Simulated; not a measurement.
# Al2N2LuFe2O4, r2SCAN: a self-consistent calculation at fixed positions

Program: an electronic-structure code (development build), plane waves with its own PAW datasets. The cell is a stack of two films. It was generated, and needn't be a real material.

## Input

Lengths are in Å, energies in eV and positions fractional. Keys for the starting density, mixing and convergence are left out.

```yaml
crystal:
  lattice:
    - [3.240844, -0.114947, -0.06428]
    - [-1.719969, 2.828528, 0.021046]
    - [-0.284133, -0.056627, 14.67259]
  atoms:
    - { symbol: Al, position: [0.942773, 0.727578, 0.096933], spin: 0.0 }
    - { symbol: Al, position: [0.267753, 0.394995, 0.250281], spin: 0.0 }
    - { symbol: "N", position: [0.947776, 0.746455, 0.215697], spin: 0.0 }
    - { symbol: "N", position: [0.268208, 0.383692, 0.058303], spin: 0.0 }
    - { symbol: Lu, position: [0.737275, 0.296382, 0.954734], spin: 0.0 }
    - { symbol: Fe, position: [0.057474, 0.959083, 0.724762], spin: 4.0 }
    - { symbol: Fe, position: [0.730591, 0.295001, 0.538002], spin: 4.0 }
    - { symbol: O, position: [0.04653, 0.946109, 0.557802], spin: 0.0 }
    - { symbol: O, position: [0.727495, 0.282337, 0.706671], spin: 0.0 }
    - { symbol: O, position: [0.058239, 0.959164, 0.877945], spin: 0.0 }
    - { symbol: O, position: [0.72153, 0.295653, 0.391831], spin: 0.0 }
kpoints:
  mp_grid: { grid: [7, 6, 2], shift: [0.0, 0.0, 0.0] }
magnetization:
  spin_polarized: true
scf:
  occupations: { method: fermi_dirac }
hamiltonian:
  pseudopotentials: { kind: paw }
  xc: r2scan
basis:
  ecutwfc: 500
```

## Result

- Free energy: -27843.9084 eV per cell, -2531.2644 eV per atom (its zero depends on the PAW datasets)
- Energy extrapolated to zero smearing: -27843.8395 eV per cell
- Valence electrons: 97
- k-points at the start of the run: 44
- Spin: collinear
- Total spin moment of the cell: about 9.2 μB

Electrons near each atom are the smooth valence density's integral over a sphere (radii in Å: Al 1.40, N 1.02, Lu 1.40, Fe 1.40, O 0.95). The spheres may overlap, only waves up to 11 Å⁻¹ are summed, and the values aren't ionic charges. The spin moments are the program's own, from other spheres that don't overlap.

| Atom | Electrons | Spin moment, μB |
|---|---|---|
| Al 1 | 3.84 | -0.01 |
| Al 2 | 2.61 | 0.00 |
| N 3 | 5.23 | 0.00 |
| N 4 | 5.17 | -0.01 |
| Lu 5 | 23.54 | -0.04 |
| Fe 6 | 15.96 | 3.44 |
| Fe 7 | 15.91 | 3.57 |
| O 8 | 5.83 | 0.36 |
| O 9 | 5.83 | 0.34 |
| O 10 | 5.76 | 0.03 |
| O 11 | 5.39 | 0.69 |

Long-wave Fourier components of the smooth valence density, as its integral over the cell times exp(-iG·r), in electrons:

| h k l | d, Å | Re | Im |
|---|---|---|---|
| 0 0 1 | 14.664 | 6.16 | 23.3 |
| 0 0 2 | 7.332 | 17.1 | -1.52 |
| 0 0 3 | 4.888 | 9.15 | 12.5 |
| 0 0 4 | 3.666 | 21.6 | 15.1 |
| 0 0 5 | 2.933 | -9.84 | 33.0 |
| 1 -1 0 | 2.882 | -13.6 | -26.8 |
| 1 -1 -1 | 2.845 | -10.0 | 0.88 |
| 1 -1 1 | 2.812 | 8.76 | 4.84 |
| 0 1 0 | 2.766 | 6.06 | -27.7 |
| 0 1 -1 | 2.723 | -12.1 | -16.4 |
| 0 1 1 | 2.713 | 1.61 | 10.6 |
| 1 -1 -2 | 2.710 | -24.5 | 9.08 |
| 1 0 0 | 2.708 | 17.1 | 26.1 |
| 1 0 -1 | 2.681 | 2.35 | -11.1 |

This state isn't known to be the ground state.
